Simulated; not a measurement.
# Sc4Pd6Ge4, r2SCAN +U: a self-consistent calculation at fixed positions

Program: an electronic-structure code (development build), plane waves with its own PAW datasets. The cell is a crystal's, with a point defect. It was generated, and needn't be a real material.

## Input

Lengths are in Å, energies in eV and positions fractional. Keys for the starting density, mixing and convergence are left out.

```yaml
crystal:
  lattice:
    - [6.355685, 0.095694, 0.04268]
    - [0.130837, 8.870023, -0.131453]
    - [0.027108, -0.061066, 4.010103]
  atoms:
    - { symbol: Sc, position: [0.392055, 0.169928, 0.00515] }
    - { symbol: Sc, position: [0.612254, 0.82955, 0.003112] }
    - { symbol: Sc, position: [0.89514, 0.33242, 0.993915] }
    - { symbol: Sc, position: [0.116432, 0.668132, 0.975181] }
    - { symbol: Pd, position: [0.194098, 0.407408, 0.502179] }
    - { symbol: Pd, position: [0.81139, 0.589254, 0.519405] }
    - { symbol: Ge, position: [0.693552, 0.091493, 0.500147] }
    - { symbol: Pd, position: [0.308472, 0.919514, 0.510644] }
    - { symbol: Pd, position: [0.000616, 0.996653, 0.995966] }
    - { symbol: Pd, position: [0.493687, 0.494539, 0.997342] }
    - { symbol: Ge, position: [0.076007, 0.15716, 0.505051] }
    - { symbol: Ge, position: [0.918058, 0.854149, 0.48435] }
    - { symbol: Pd, position: [0.579599, 0.349376, 0.485443] }
    - { symbol: Ge, position: [0.410909, 0.649897, 0.483602] }
kpoints:
  mp_grid: { grid: [3, 2, 5], shift: [0.5, 0.5, 0.5] }
magnetization:
  spin_polarized: false
scf:
  occupations: { method: fermi_dirac, width: 0.0322 }
  lower_state_search: "off"
hamiltonian:
  pseudopotentials: { kind: paw }
  xc: r2scan
  hubbard:
    projectors: all-electron-ortho-atomic
    sites: [{ species: Pd, l: d, u: 3.73, j: 0.98 }]
basis:
  ecutwfc: 500
```

## Result

- Free energy: -67692.7962 eV per cell, -4835.1997 eV per atom (its zero depends on the PAW datasets)
- Energy extrapolated to zero smearing: -67692.7798 eV per cell
- Valence electrons: 208
- k-points at the start of the run: 15
- Spin: not polarised

Electrons near each atom are the smooth valence density's integral over a sphere (radii in Å: Sc 1.40, Pd 1.40, Ge 1.40). The spheres may overlap, only waves up to 11 Å⁻¹ are summed, and the values aren't ionic charges.

| Atom | Electrons |
|---|---|
| Sc 1 | 9.49 |
| Sc 2 | 9.49 |
| Sc 3 | 9.51 |
| Sc 4 | 9.52 |
| Pd 5 | 17.65 |
| Pd 6 | 17.53 |
| Ge 7 | 13.24 |
| Pd 8 | 17.59 |
| Pd 9 | 17.75 |
| Pd 10 | 17.77 |
| Ge 11 | 13.52 |
| Ge 12 | 13.49 |
| Pd 13 | 17.91 |
| Ge 14 | 13.43 |

Eigenvalues of the Hubbard occupation matrices (for one spin):

- Pd 5 4d: 0.91 0.94 0.95 0.95 0.96
- Pd 6 4d: 0.92 0.95 0.95 0.95 0.95
- Pd 8 4d: 0.90 0.95 0.95 0.95 0.95
- Pd 9 4d: 0.88 0.94 0.95 0.95 0.97
- Pd 10 4d: 0.91 0.95 0.95 0.95 0.96
- Pd 13 4d: 0.93 0.93 0.94 0.95 0.96

Long-wave Fourier components of the smooth valence density, as its integral over the cell times exp(-iG·r), in electrons:

| h k l | d, Å | Re | Im |
|---|---|---|---|
| 0 1 0 | 8.864 | -5.32 | -3.10 |
| 1 0 0 | 6.353 | -1.30 | -3.07 |
| 1 1 0 | 5.239 | 25.6 | 0.26 |
| 1 -1 0 | 5.092 | 26.8 | -4.71 |
| 0 2 0 | 4.432 | 21.0 | 7.16 |
| 0 0 1 | 4.008 | -41.6 | 1.38 |
| 0 1 -1 | 3.695 | 4.34 | 2.73 |
| 1 2 0 | 3.687 | 6.14 | -5.43 |
| 0 1 1 | 3.611 | 2.25 | 1.49 |
| 1 -2 0 | 3.585 | -4.83 | 0.79 |
| 1 0 1 | 3.412 | 1.29 | 3.87 |
| 1 0 -1 | 3.369 | -0.08 | -2.34 |
| 1 -1 1 | 3.195 | 8.67 | 1.32 |
| 1 1 -1 | 3.193 | 5.67 | 4.04 |

This state isn't known to be the ground state.
